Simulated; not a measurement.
# ClF6Cs2Tl, PBE: a self-consistent calculation at fixed positions

Program: an electronic-structure code (development build), plane waves with its own PAW datasets. The cell is disordered. It was generated, and needn't be a real material.

## Input

Lengths are in Å, energies in eV and positions fractional. Keys for the starting density, mixing and convergence are left out.

```yaml
crystal:
  lattice:
    - [5.678486, -0.065589, -0.666165]
    - [-1.470169, 6.044431, -1.173844]
    - [-0.477423, -0.70905, 6.750808]
  atoms:
    - { symbol: Cl, position: [0.916436, 0.624913, 0.808317] }
    - { symbol: F, position: [0.001036, 0.344839, 0.026763] }
    - { symbol: F, position: [0.446423, 0.872218, 0.484567] }
    - { symbol: F, position: [0.586524, 0.209709, 0.577752] }
    - { symbol: F, position: [0.64463, 0.022864, 0.761177] }
    - { symbol: F, position: [0.58869, 0.942438, 0.048371] }
    - { symbol: F, position: [0.150363, 0.663767, 0.211413] }
    - { symbol: Cs, position: [0.54793, 0.424207, 0.157396] }
    - { symbol: Cs, position: [0.025765, 0.091449, 0.431537] }
    - { symbol: Tl, position: [0.364623, 0.665203, 0.723273] }
kpoints:
  mp_grid: { grid: [4, 3, 3], shift: [0.0, 0.0, 0.0] }
magnetization:
  spin_polarized: false
scf:
  occupations: { method: fermi_dirac }
  lower_state_search: "off"
hamiltonian:
  pseudopotentials: { kind: paw }
  xc: pbe
basis:
  ecutwfc: 420
```

## Result

- Free energy: -28709.7156 eV per cell, -2870.9716 eV per atom (its zero depends on the PAW datasets)
- Energy extrapolated to zero smearing: -28709.5821 eV per cell
- Valence electrons: 80
- k-points at the start of the run: 19
- Spin: not polarised

Electrons near each atom are the smooth valence density's integral over a sphere (radii in Å: Cl 1.28, F 0.96, Cs 1.40, Tl 1.40). The spheres may overlap, only waves up to 11 Å⁻¹ are summed, and the values aren't ionic charges.

| Atom | Electrons |
|---|---|
| Cl 1 | 6.04 |
| F 2 | 6.50 |
| F 3 | 6.51 |
| F 4 | 6.52 |
| F 5 | 6.49 |
| F 6 | 6.59 |
| F 7 | 6.48 |
| Cs 8 | 6.69 |
| Cs 9 | 6.68 |
| Tl 10 | 11.10 |

Long-wave Fourier components of the smooth valence density, as its integral over the cell times exp(-iG·r), in electrons:

| h k l | d, Å | Re | Im |
|---|---|---|---|
| 0 0 1 | 6.335 | 0.56 | 7.35 |
| 0 1 0 | 5.849 | 2.03 | 6.66 |
| 1 0 0 | 5.388 | -12.6 | 0.57 |
| 0 1 -1 | 5.211 | -5.67 | -1.76 |
| 1 0 -1 | 4.755 | 12.5 | 14.1 |
| 1 -1 0 | 4.681 | -24.0 | 15.1 |
| 1 -1 1 | 3.824 | -7.16 | -1.70 |
| 0 1 1 | 3.740 | -13.2 | 2.66 |
| 1 -1 -1 | 3.708 | 4.27 | 10.7 |
| 1 1 -1 | 3.672 | -7.40 | 4.43 |
| 1 0 1 | 3.664 | 2.70 | -3.81 |
| 1 1 0 | 3.498 | 0.14 | 4.78 |
| 0 1 -2 | 3.257 | 15.0 | -18.4 |
| 0 0 2 | 3.167 | -0.73 | -11.0 |

This state isn't known to be the ground state.
